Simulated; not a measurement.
# B2O6Li2Cd2, PBE with spin-orbit coupling: a self-consistent calculation at fixed positions

Program: an electronic-structure code (development build), plane waves with its own PAW datasets. The cell is strained, with displaced atoms. It was generated, and needn't be a real material.

## Input

Lengths are in Å, energies in eV and positions fractional. Keys for the starting density, mixing and convergence are left out.

```yaml
crystal:
  lattice:
    - [1.955765, 3.966913, 2.59249]
    - [6.02636, -0.003771, -0.000114]
    - [-0.032518, 0.133511, -5.194078]
  atoms:
    - { symbol: B, position: [0.215347, 0.74896, 0.892697] }
    - { symbol: B, position: [0.776202, 0.293584, 0.066305] }
    - { symbol: O, position: [0.378954, 0.81016, 0.853284] }
    - { symbol: O, position: [0.621914, 0.188232, 0.140444] }
    - { symbol: O, position: [0.278682, 0.704731, 0.226871] }
    - { symbol: O, position: [0.730626, 0.287459, 0.776111] }
    - { symbol: Li, position: [0.430692, 0.308597, 0.409315] }
    - { symbol: Li, position: [0.600399, 0.668723, 0.666993] }
    - { symbol: Cd, position: [0.185048, 0.192701, 0.758067] }
    - { symbol: Cd, position: [0.844512, 0.758847, 0.237256] }
    - { symbol: O, position: [0.023238, 0.338289, 0.246531] }
    - { symbol: O, position: [0.009518, 0.645192, 0.748938] }
kpoints:
  mp_grid: { grid: [5, 4, 4], shift: [0.5, 0.5, 0.5] }
magnetization:
  noncollinear: true
  spin_orbit: true
scf:
  occupations: { method: fermi_dirac }
hamiltonian:
  pseudopotentials: { kind: paw_fr }
  xc: pbe
basis:
  ecutwfc: 420
```

## Result

- Free energy: -20644.4843 eV per cell, -1720.3737 eV per atom (its zero depends on the PAW datasets)
- Energy extrapolated to zero smearing: -20644.4843 eV per cell
- Valence electrons: 88
- k-points at the start of the run: 40
- Spin: spinor wavefunctions, with every site's spin moment under 0.01 μB

Electrons near each atom are the smooth valence density's integral over a sphere (radii in Å: B 1.15, O 0.95, Li 1.40, Cd 1.40). The spheres may overlap, only waves up to 11 Å⁻¹ are summed, and the values aren't ionic charges.

| Atom | Electrons |
|---|---|
| B 1 | 6.16 |
| B 2 | 5.71 |
| O 3 | 6.20 |
| O 4 | 5.88 |
| O 5 | 5.71 |
| O 6 | 5.87 |
| Li 7 | 4.31 |
| Li 8 | 3.92 |
| Cd 9 | 18.81 |
| Cd 10 | 18.80 |
| O 11 | 5.96 |
| O 12 | 5.88 |

Long-wave Fourier components of the smooth valence density, as its integral over the cell times exp(-iG·r), in electrons:

| h k l | d, Å | Re | Im |
|---|---|---|---|
| 0 1 0 | 5.432 | -0.78 | 0.64 |
| 0 0 1 | 4.421 | 10.5 | 1.18 |
| 1 0 -1 | 4.315 | -23.7 | 3.58 |
| 1 1 0 | 4.232 | -13.2 | -1.41 |
| 1 0 0 | 4.033 | 13.3 | -2.04 |
| 0 1 1 | 3.878 | 22.5 | 4.73 |
| 1 1 -1 | 3.874 | -17.7 | -2.65 |
| 0 1 -1 | 3.107 | -14.5 | -2.92 |
| 1 -1 -1 | 3.035 | -8.43 | -0.87 |
| 1 2 0 | 2.911 | -14.9 | -4.02 |
| 1 -1 0 | 2.723 | 4.26 | -5.46 |
| 0 2 0 | 2.716 | -42.6 | -7.37 |
| 1 2 -1 | 2.606 | 1.34 | 2.04 |
| 1 1 1 | 2.605 | 21.7 | 0.83 |

This state isn't known to be the ground state.
